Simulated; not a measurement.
# Ru4Zn2H7Sm, a composed functional: a self-consistent calculation at fixed positions

Program: an electronic-structure code (development build), plane waves with its own PAW datasets. The cell is a crystal's, with a point defect. It was generated, and needn't be a real material.

## Input

Lengths are in Å, energies in eV and positions fractional. Keys for the starting density, mixing and convergence are left out.

```yaml
crystal:
  lattice:
    - [2.111524, 3.764151, 0.012614]
    - [2.09615, -3.75519, -0.022691]
    - [0.028497, -0.058196, -12.385463]
  atoms:
    - { symbol: Ru, position: [0.227631, 0.886456, 0.605389] }
    - { symbol: Ru, position: [0.772795, 0.119156, 0.103668] }
    - { symbol: Ru, position: [0.916716, 0.249812, 0.394183] }
    - { symbol: Ru, position: [0.098359, 0.760585, 0.891597] }
    - { symbol: Zn, position: [0.168739, 0.831735, 0.748732] }
    - { symbol: Zn, position: [0.830585, 0.162385, 0.251145] }
    - { symbol: H, position: [0.90291, 0.212833, 0.603506] }
    - { symbol: H, position: [0.099806, 0.772452, 0.1045] }
    - { symbol: Sm, position: [0.222448, 0.894496, 0.394517] }
    - { symbol: H, position: [0.778744, 0.090789, 0.89405] }
    - { symbol: H, position: [0.553424, 0.551653, 0.498211] }
    - { symbol: H, position: [0.436011, 0.43222, 0.999764] }
    - { symbol: H, position: [0.487862, 0.508849, 0.748056] }
    - { symbol: H, position: [0.514919, 0.494333, 0.248528] }
kpoints:
  mp_grid: { grid: [5, 5, 2], shift: [0.5, 0.5, 0.0] }
magnetization:
  spin_polarized: false
scf:
  occupations: { method: fermi_dirac }
  lower_state_search: "off"
hamiltonian:
  pseudopotentials: { kind: paw }
  xc:
    exchange: { pbe: { weight: 1.0, kappa: 0.834, mu: 0.112 } }
    correlation: pbesol
basis:
  ecutwfc: 420
```

## Result

- Free energy: -37984.0952 eV per cell, -2713.1497 eV per atom (its zero depends on the PAW datasets)
- Energy extrapolated to zero smearing: -37983.6727 eV per cell
- Valence electrons: 111
- k-points at the start of the run: 26
- Spin: not polarised

Electrons near each atom are the smooth valence density's integral over a sphere (radii in Å: Ru 1.40, Zn 1.40, H 0.66, Sm 1.40). The spheres may overlap, only waves up to 11 Å⁻¹ are summed, and the values aren't ionic charges.

| Atom | Electrons |
|---|---|
| Ru 1 | 15.58 |
| Ru 2 | 15.24 |
| Ru 3 | 16.21 |
| Ru 4 | 15.37 |
| Zn 5 | 14.69 |
| Zn 6 | 14.47 |
| H 7 | 0.47 |
| H 8 | 0.47 |
| Sm 9 | 14.33 |
| H 10 | 0.46 |
| H 11 | 0.48 |
| H 12 | 0.42 |
| H 13 | 0.43 |
| H 14 | 0.46 |

Long-wave Fourier components of the smooth valence density, as its integral over the cell times exp(-iG·r), in electrons:

| h k l | d, Å | Re | Im |
|---|---|---|---|
| 0 0 1 | 12.385 | -11.5 | -8.49 |
| 0 0 2 | 6.192 | -4.38 | 12.4 |
| 0 0 3 | 4.128 | 4.42 | -10.0 |
| 1 -1 0 | 3.760 | -36.8 | -8.34 |
| 1 0 0 | 3.678 | 31.6 | -10.3 |
| 0 1 0 | 3.665 | 33.1 | 5.63 |
| 1 -1 -1 | 3.607 | -29.1 | 3.77 |
| 1 -1 1 | 3.588 | 35.4 | 8.66 |
| 1 0 -1 | 3.527 | -31.6 | 16.3 |
| 1 0 1 | 3.526 | 27.9 | 13.9 |
| 0 1 1 | 3.523 | -39.0 | -3.02 |
| 0 1 -1 | 3.506 | 28.1 | 4.95 |
| 1 -1 -2 | 3.227 | -4.32 | 1.55 |
| 1 -1 2 | 3.200 | 9.06 | -4.81 |

This state isn't known to be the ground state.
